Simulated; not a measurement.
# S8Sc4Mn2, r2SCAN: a self-consistent calculation at fixed positions

Program: an electronic-structure code (development build), plane waves with its own PAW datasets. The cell matches entry 1532031 of the Crystallography Open Database, at 1.007 times its volume per atom.

## Input

Lengths are in Å, energies in eV and positions fractional. Keys for the starting density, mixing and convergence are left out.

```yaml
crystal:
  lattice:
    - [0.0, 5.31555092, 5.31555092]
    - [5.31555092, 0.0, 5.31555092]
    - [5.31555092, 5.31555092, 0.0]
  atoms:
    - { symbol: S, position: [0.25737, 0.25737, 0.25737] }
    - { symbol: S, position: [0.27211, 0.74263, 0.74263] }
    - { symbol: S, position: [0.25737, 0.25737, 0.72789] }
    - { symbol: S, position: [0.74263, 0.27211, 0.74263] }
    - { symbol: S, position: [0.72789, 0.25737, 0.25737] }
    - { symbol: S, position: [0.74263, 0.74263, 0.74263] }
    - { symbol: S, position: [0.25737, 0.72789, 0.25737] }
    - { symbol: S, position: [0.74263, 0.74263, 0.27211] }
    - { symbol: Sc, position: [0.5, 0.5, 0.5] }
    - { symbol: Sc, position: [0.0, 0.5, 0.5] }
    - { symbol: Sc, position: [0.5, 0.5, 0.0] }
    - { symbol: Sc, position: [0.5, 0.0, 0.5] }
    - { symbol: Mn, position: [0.125, 0.125, 0.125] }
    - { symbol: Mn, position: [0.875, 0.875, 0.875] }
kpoints:
  mp_grid: { grid: [3, 3, 3], shift: [0.0, 0.0, 0.0] }
magnetization:
  spin_polarized: false
scf:
  occupations: { method: gaussian, width: 0.238 }
  lower_state_search: "off"
hamiltonian:
  pseudopotentials: { kind: paw }
  xc: r2scan
basis:
  ecutwfc: 500
```

## Result

- Free energy: -23635.6012 eV per cell, -1688.2572 eV per atom (its zero depends on the PAW datasets)
- Energy extrapolated to zero smearing: -23635.4486 eV per cell
- Valence electrons: 122
- k-points at the start of the run: 4
- Spin: not polarised

Electrons near each atom are the smooth valence density's integral over a sphere (radii in Å: S 1.32, Sc 1.40, Mn 1.40). The spheres may overlap, only waves up to 11 Å⁻¹ are summed, and the values aren't ionic charges.

| Atom | Electrons |
|---|---|
| S 1 | 5.44 |
| S 2 | 5.44 |
| S 3 | 5.44 |
| S 4 | 5.44 |
| S 5 | 5.44 |
| S 6 | 5.44 |
| S 7 | 5.44 |
| S 8 | 5.44 |
| Sc 9 | 9.54 |
| Sc 10 | 9.54 |
| Sc 11 | 9.54 |
| Sc 12 | 9.54 |
| Mn 13 | 14.12 |
| Mn 14 | 14.12 |

Long-wave Fourier components of the smooth valence density, as its integral over the cell times exp(-iG·r), in electrons:

| h k l | d, Å | Re | Im |
|---|---|---|---|
| 0 0 1 | 6.138 | -2.21 | 0.00 |
| 0 1 0 | 6.138 | -2.21 | 0.00 |
| 1 0 0 | 6.138 | -2.21 | 0.00 |
| 1 1 1 | 6.138 | 2.21 | 0.00 |
| 0 1 -1 | 3.759 | 23.3 | 0.00 |
| 1 0 -1 | 3.759 | 23.3 | 0.00 |
| 1 1 2 | 3.759 | -23.3 | 0.00 |
| 1 2 1 | 3.759 | -23.3 | 0.00 |
| 1 -1 0 | 3.759 | 23.3 | 0.00 |
| 2 1 1 | 3.759 | -23.3 | 0.00 |
| 0 1 2 | 3.205 | -27.8 | 0.00 |
| 0 2 1 | 3.205 | -27.8 | 0.00 |
| 1 0 2 | 3.205 | -27.8 | 0.00 |
| 1 2 2 | 3.205 | -27.8 | 0.00 |

This state isn't known to be the ground state.
